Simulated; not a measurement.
# Au4Bi7, r2SCAN: a self-consistent calculation at fixed positions

Program: an electronic-structure code (development build), plane waves with its own PAW datasets. The cell is a known structure type with other elements put in, at an estimated volume, with no exact symmetry. It was generated, and needn't be a real material.

## Input

Lengths are in Å, energies in eV and positions fractional. Keys for the starting density, mixing and convergence are left out.

```yaml
crystal:
  lattice:
    - [8.52354913, -0.05104772, 0.04800488]
    - [-4.30598374, 7.27085032, 0.07292402]
    - [0.02665444, 0.06214312, 4.64843428]
  atoms:
    - { symbol: Au, position: [0.317201, 0.631116, 0.965898] }
    - { symbol: Au, position: [0.787025, 0.205502, 0.570944] }
    - { symbol: Au, position: [0.416298, 0.168731, 0.483004] }
    - { symbol: Au, position: [0.811868, 0.565225, 0.417291] }
    - { symbol: Bi, position: [0.218012, 0.807978, 0.491517] }
    - { symbol: Bi, position: [0.595144, 0.77815, 0.484714] }
    - { symbol: Bi, position: [0.201248, 0.412726, 0.500518] }
    - { symbol: Bi, position: [0.557326, 0.484687, 0.028834] }
    - { symbol: Bi, position: [0.88558, 0.388316, 0.022936] }
    - { symbol: Bi, position: [0.493324, 0.070716, 0.879736] }
    - { symbol: Bi, position: [0.013173, 0.964311, 0.008816] }
kpoints:
  mp_grid: { grid: [3, 3, 4], shift: [0.0, 0.5, 0.0] }
magnetization:
  spin_polarized: false
scf:
  occupations: { method: fermi_dirac }
  lower_state_search: "off"
hamiltonian:
  pseudopotentials: { kind: paw }
  xc: r2scan
basis:
  ecutwfc: 500
```

## Result

- Free energy: -139524.7458 eV per cell, -12684.0678 eV per atom (its zero depends on the PAW datasets)
- Energy extrapolated to zero smearing: -139524.6511 eV per cell
- Valence electrons: 181
- k-points at the start of the run: 19
- Spin: not polarised

Electrons near each atom are the smooth valence density's integral over a sphere (radii in Å: Au 1.40, Bi 1.40). The spheres may overlap, only waves up to 11 Å⁻¹ are summed, and the values aren't ionic charges.

| Atom | Electrons |
|---|---|
| Au 1 | 17.95 |
| Au 2 | 18.10 |
| Au 3 | 18.25 |
| Au 4 | 17.94 |
| Bi 5 | 12.91 |
| Bi 6 | 12.79 |
| Bi 7 | 12.84 |
| Bi 8 | 12.87 |
| Bi 9 | 13.00 |
| Bi 10 | 13.32 |
| Bi 11 | 12.67 |

Long-wave Fourier components of the smooth valence density, as its integral over the cell times exp(-iG·r), in electrons:

| h k l | d, Å | Re | Im |
|---|---|---|---|
| 1 -1 0 | 7.386 | -24.3 | -8.67 |
| 1 0 0 | 7.306 | -18.2 | 2.05 |
| 0 1 0 | 7.243 | -17.0 | -6.26 |
| 0 0 1 | 4.647 | -19.6 | 2.41 |
| 2 -1 0 | 4.261 | 9.01 | 0.82 |
| 1 -2 0 | 4.224 | 6.44 | -27.4 |
| 1 1 0 | 4.179 | 9.78 | -7.14 |
| 1 0 1 | 3.963 | 7.53 | -14.2 |
| 0 1 1 | 3.960 | 2.28 | 21.3 |
| 1 -1 -1 | 3.940 | 20.8 | 21.9 |
| 1 -1 1 | 3.927 | -2.33 | -4.81 |
| 1 0 -1 | 3.880 | -1.40 | 0.36 |
| 0 1 -1 | 3.864 | -14.8 | -5.63 |
| 2 -2 0 | 3.693 | -11.9 | -7.15 |

This state isn't known to be the ground state.
